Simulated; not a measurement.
# Se8Be4, r2SCAN: a self-consistent calculation at fixed positions

Program: an electronic-structure code (development build), plane waves with its own PAW datasets. The cell is a slab in vacuum. It was generated, and needn't be a real material.

## Input

Lengths are in Å, energies in eV and positions fractional. Keys for the starting density, mixing and convergence are left out.

```yaml
crystal:
  lattice:
    - [6.391318, 0.0, 0.0]
    - [-0.490052, -6.693211, 0.0]
    - [0.0, 0.0, 21.55796327]
  atoms:
    - { symbol: Se, position: [0.051234, 0.845152, 0.4369042] }
    - { symbol: Se, position: [0.694017, 0.352668, 0.5708521] }
    - { symbol: Se, position: [0.59341, 0.624701, 0.43069516] }
    - { symbol: Se, position: [0.230852, 0.120765, 0.56751617] }
    - { symbol: Se, position: [0.567564, 0.110999, 0.43867803] }
    - { symbol: Se, position: [0.229633, 0.616174, 0.58128786] }
    - { symbol: Se, position: [0.064841, 0.387629, 0.42164205] }
    - { symbol: Se, position: [0.73002, 0.876129, 0.56552803] }
    - { symbol: Be, position: [0.728532, 0.876141, 0.4666694] }
    - { symbol: Be, position: [0.39787, 0.373131, 0.60571414] }
    - { symbol: Be, position: [0.897384, 0.617483, 0.39428586] }
    - { symbol: Be, position: [0.548025, 0.121835, 0.53350166] }
kpoints:
  mp_grid: { grid: [3, 3, 1], shift: [0.5, 0.0, 0.0] }
magnetization:
  spin_polarized: false
scf:
  occupations: { method: gaussian, width: 0.0263 }
  lower_state_search: "off"
hamiltonian:
  pseudopotentials: { kind: paw }
  xc: r2scan
efield:
  axis: 3
  dipole_correction: true
basis:
  ecutwfc: 500
```

## Result

- Free energy: -44195.2868 eV per cell, -3682.9406 eV per atom (its zero depends on the PAW datasets)
- Energy extrapolated to zero smearing: -44195.2851 eV per cell
- Valence electrons: 136
- k-points at the start of the run: 5
- Spin: not polarised

Electrons near each atom are the smooth valence density's integral over a sphere (radii in Å: Se 1.40, Be 1.31). The spheres may overlap, only waves up to 11 Å⁻¹ are summed, and the values aren't ionic charges.

| Atom | Electrons |
|---|---|
| Se 1 | 15.03 |
| Se 2 | 15.11 |
| Se 3 | 15.04 |
| Se 4 | 14.96 |
| Se 5 | 15.03 |
| Se 6 | 14.76 |
| Se 7 | 14.78 |
| Se 8 | 14.88 |
| Be 9 | 2.87 |
| Be 10 | 2.38 |
| Be 11 | 2.58 |
| Be 12 | 2.96 |

Long-wave Fourier components of the smooth valence density, as its integral over the cell times exp(-iG·r), in electrons:

| h k l | d, Å | Re | Im |
|---|---|---|---|
| 0 0 1 | 21.558 | -122 | 1.19 |
| 0 0 2 | 10.779 | 83.1 | -1.65 |
| 0 0 3 | 7.186 | -31.3 | 0.98 |
| 0 1 0 | 6.693 | -0.64 | 1.75 |
| 0 1 1 | 6.392 | 1.90 | 0.10 |
| 0 1 -1 | 6.392 | -3.86 | -3.27 |
| 1 0 0 | 6.374 | -3.07 | 4.75 |
| 1 0 1 | 6.113 | 6.97 | -9.42 |
| 1 0 -1 | 6.113 | -0.38 | -0.77 |
| 0 1 2 | 5.686 | -0.33 | -1.80 |
| 0 1 -2 | 5.686 | 10.3 | 4.10 |
| 1 0 2 | 5.487 | -9.74 | 12.9 |
| 1 0 -2 | 5.487 | 2.15 | -1.20 |
| 0 0 4 | 5.389 | -20.2 | 0.70 |

This state isn't known to be the ground state.
